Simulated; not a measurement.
# TiRb2Br6, a composed functional: a self-consistent calculation at fixed positions

Program: an electronic-structure code (development build), plane waves with its own PAW datasets. The cell is a known structure type with other elements put in, at an estimated volume. It was generated, and needn't be a real material.

## Input

Lengths are in Å, energies in eV and positions fractional. Keys for the starting density, mixing and convergence are left out.

```yaml
crystal:
  lattice:
    - [0.0, 5.082055, 5.082055]
    - [5.082055, 0.0, 5.082055]
    - [5.082055, 5.082055, 0.0]
  atoms:
    - { symbol: Ti, position: [0.0, 0.0, 0.0] }
    - { symbol: Rb, position: [0.25, 0.25, 0.25] }
    - { symbol: Rb, position: [0.75, 0.75, 0.75] }
    - { symbol: Br, position: [0.765, 0.235, 0.235] }
    - { symbol: Br, position: [0.235, 0.765, 0.235] }
    - { symbol: Br, position: [0.235, 0.765, 0.765] }
    - { symbol: Br, position: [0.765, 0.235, 0.765] }
    - { symbol: Br, position: [0.235, 0.235, 0.765] }
    - { symbol: Br, position: [0.765, 0.765, 0.235] }
kpoints:
  mp_grid: { grid: [2, 2, 2], shift: [0, 0, 0] }
magnetization:
  spin_polarized: false
scf:
  occupations: { method: fermi_dirac, width: 0.0241 }
hamiltonian:
  pseudopotentials: { kind: paw }
  xc:
    exchange: pbe
    correlation: pbe
    exx: [{ coeff: 0.302, omega: 0.488 }, { coeff: 0.115 }]
basis:
  ecutwfc: 420
```

## Result

The hybrid ran on the mesh above. Its free energy and density were then corrected to a 3×3×3 mesh, by adding the change that a PBE run showed between the two meshes.

- Free energy: -25764.8784 eV per cell, -2862.7643 eV per atom (its zero depends on the PAW datasets)
- Valence electrons: 72
- k-points at the start of the run: 3
- Spin: not polarised

Electrons near each atom are the smooth valence density's integral over a sphere (radii in Å: Ti 1.40, Rb 1.40, Br 1.40). The spheres may overlap, only waves up to 11 Å⁻¹ are summed, and the values aren't ionic charges.

| Atom | Electrons |
|---|---|
| Ti 1 | 11.26 |
| Rb 2 | 7.45 |
| Rb 3 | 7.45 |
| Br 4 | 6.20 |
| Br 5 | 6.20 |
| Br 6 | 6.20 |
| Br 7 | 6.20 |
| Br 8 | 6.20 |
| Br 9 | 6.20 |

Long-wave Fourier components of the smooth valence density, as its integral over the cell times exp(-iG·r), in electrons:

| h k l | d, Å | Re | Im |
|---|---|---|---|
| 0 0 1 | 5.868 | 13.3 | 0.00 |
| 0 1 0 | 5.868 | 13.3 | 0.00 |
| 1 0 0 | 5.868 | 13.3 | 0.00 |
| 1 1 1 | 5.868 | 13.3 | 0.00 |
| 0 1 1 | 5.082 | 7.11 | 0.00 |
| 1 0 1 | 5.082 | 7.11 | 0.00 |
| 1 1 0 | 5.082 | 7.11 | 0.00 |
| 0 1 -1 | 3.594 | 10.8 | 0.00 |
| 1 0 -1 | 3.594 | 10.8 | 0.00 |
| 1 1 2 | 3.594 | 10.8 | 0.00 |
| 1 2 1 | 3.594 | 10.8 | 0.00 |
| 1 -1 0 | 3.594 | 10.8 | 0.00 |
| 2 1 1 | 3.594 | 10.8 | 0.00 |
| 0 1 2 | 3.065 | 6.67 | 0.00 |

This state isn't known to be the ground state.
